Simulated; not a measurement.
# O4Hg2Cs4, r2SCAN: a self-consistent calculation at fixed positions

Program: an electronic-structure code (development build), plane waves with its own PAW datasets. The cell is a slab in vacuum. It was generated, and needn't be a real material.

## Input

Lengths are in Å, energies in eV and positions fractional. Keys for the starting density, mixing and convergence are left out.

```yaml
crystal:
  lattice:
    - [7.713136, 0.0, 0.0]
    - [1.255463, 4.138998, 0.0]
    - [0.0, 0.0, 23.83162595]
  atoms:
    - { symbol: O, position: [0.678839, 0.139684, 0.38919345] }
    - { symbol: O, position: [0.500983, 0.235224, 0.56053774] }
    - { symbol: O, position: [0.180101, 0.906369, 0.43382597] }
    - { symbol: O, position: [0.990407, 0.081573, 0.60432836] }
    - { symbol: Hg, position: [0.906499, 0.042497, 0.4098685] }
    - { symbol: Hg, position: [0.737492, 0.201228, 0.57166807] }
    - { symbol: Cs, position: [0.275815, 0.322016, 0.35666891] }
    - { symbol: Cs, position: [0.143098, 0.463734, 0.52563117] }
    - { symbol: Cs, position: [0.550952, 0.74585, 0.47225685] }
    - { symbol: Cs, position: [0.375468, 0.865575, 0.64333109] }
kpoints:
  mp_grid: { grid: [3, 4, 1], shift: [0.0, 0.0, 0.0] }
magnetization:
  spin_polarized: false
scf:
  occupations: { method: fermi_dirac }
  lower_state_search: "off"
hamiltonian:
  pseudopotentials: { kind: paw }
  xc: r2scan
efield:
  axis: 3
  dipole_correction: true
basis:
  ecutwfc: 500
```

## Result

- Free energy: -52671.9858 eV per cell, -5267.1986 eV per atom (its zero depends on the PAW datasets)
- Energy extrapolated to zero smearing: -52671.9858 eV per cell
- Valence electrons: 100
- k-points at the start of the run: 7
- Spin: not polarised

Electrons near each atom are the smooth valence density's integral over a sphere (radii in Å: O 0.95, Hg 1.40, Cs 1.40). The spheres may overlap, only waves up to 11 Å⁻¹ are summed, and the values aren't ionic charges.

| Atom | Electrons |
|---|---|
| O 1 | 5.76 |
| O 2 | 5.76 |
| O 3 | 5.58 |
| O 4 | 5.55 |
| Hg 5 | 19.18 |
| Hg 6 | 19.12 |
| Cs 7 | 6.69 |
| Cs 8 | 6.72 |
| Cs 9 | 6.72 |
| Cs 10 | 6.68 |

Long-wave Fourier components of the smooth valence density, as its integral over the cell times exp(-iG·r), in electrons:

| h k l | d, Å | Re | Im |
|---|---|---|---|
| 0 0 1 | 23.832 | -83.5 | -2.52 |
| 0 0 2 | 11.916 | 43.2 | 2.95 |
| 0 0 3 | 7.944 | -0.32 | -0.43 |
| 1 0 0 | 7.381 | 5.27 | 13.2 |
| 1 0 1 | 7.051 | -6.68 | -21.0 |
| 1 0 -1 | 7.051 | -3.26 | -5.83 |
| 1 0 2 | 6.275 | 6.61 | 23.9 |
| 1 0 -2 | 6.275 | -0.38 | -0.06 |
| 0 0 4 | 5.958 | -27.6 | -4.20 |
| 1 0 3 | 5.407 | -3.93 | -16.9 |
| 1 0 -3 | 5.407 | 7.18 | 7.31 |
| 0 0 5 | 4.766 | 35.9 | 8.92 |
| 1 0 4 | 4.636 | -0.49 | 1.49 |
| 1 0 -4 | 4.636 | -16.3 | -17.0 |

This state isn't known to be the ground state.
